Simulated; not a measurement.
# Pt4Sc2, PBE: a self-consistent calculation at fixed positions

Program: an electronic-structure code (development build), plane waves with its own PAW datasets. The cell is a known structure type with other elements put in, then strained and with its atoms displaced. It was generated, and needn't be a real material.

## Input

Lengths are in Å, energies in eV and positions fractional. Keys for the starting density, mixing and convergence are left out.

```yaml
crystal:
  lattice:
    - [0.030423, 3.646976, 3.822728]
    - [3.522866, 0.035516, 3.817636]
    - [3.532717, 3.651735, 0.025665]
  atoms:
    - { symbol: Pt, position: [0.620011, 0.629639, 0.628717] }
    - { symbol: Pt, position: [0.119896, 0.622621, 0.624913] }
    - { symbol: Pt, position: [0.62375, 0.623582, 0.131396] }
    - { symbol: Pt, position: [0.625752, 0.125835, 0.626619] }
    - { symbol: Sc, position: [0.004821, 0.004472, 0.995565] }
    - { symbol: Sc, position: [0.259251, 0.241378, 0.25504] }
kpoints:
  mp_grid: { grid: [4, 4, 4], shift: [0.5, 0.5, 0.0] }
magnetization:
  spin_polarized: false
scf:
  occupations: { method: fermi_dirac }
  lower_state_search: "off"
hamiltonian:
  pseudopotentials: { kind: paw }
  xc: pbe
basis:
  ecutwfc: 420
```

## Result

- Free energy: -54368.6491 eV per cell, -9061.4415 eV per atom (its zero depends on the PAW datasets)
- Energy extrapolated to zero smearing: -54368.5637 eV per cell
- Valence electrons: 94
- k-points at the start of the run: 32
- Spin: not polarised

Electrons near each atom are the smooth valence density's integral over a sphere (radii in Å: Pt 1.40, Sc 1.40). The spheres may overlap, only waves up to 11 Å⁻¹ are summed, and the values aren't ionic charges.

| Atom | Electrons |
|---|---|
| Pt 1 | 17.39 |
| Pt 2 | 17.41 |
| Pt 3 | 17.40 |
| Pt 4 | 17.42 |
| Sc 5 | 9.56 |
| Sc 6 | 9.56 |

Long-wave Fourier components of the smooth valence density, as its integral over the cell times exp(-iG·r), in electrons:

| h k l | d, Å | Re | Im |
|---|---|---|---|
| 1 1 1 | 4.244 | -11.0 | -12.0 |
| 0 0 1 | 4.206 | -11.8 | 11.7 |
| 1 0 0 | 4.195 | -12.0 | 11.2 |
| 0 1 0 | 4.189 | -11.0 | 11.2 |
| 1 1 0 | 3.807 | -0.25 | -0.43 |
| 1 0 1 | 3.631 | -0.06 | 0.63 |
| 0 1 1 | 3.512 | 0.12 | -0.15 |
| 2 1 1 | 2.639 | 11.1 | -2.12 |
| 0 1 -1 | 2.617 | 11.0 | -0.26 |
| 1 2 1 | 2.589 | 10.8 | 0.94 |
| 1 0 -1 | 2.574 | 10.8 | -0.65 |
| 1 1 2 | 2.539 | 10.6 | 0.77 |
| 1 -1 0 | 2.511 | 10.4 | -0.23 |
| 2 2 1 | 2.279 | 16.0 | -16.0 |

This state isn't known to be the ground state.
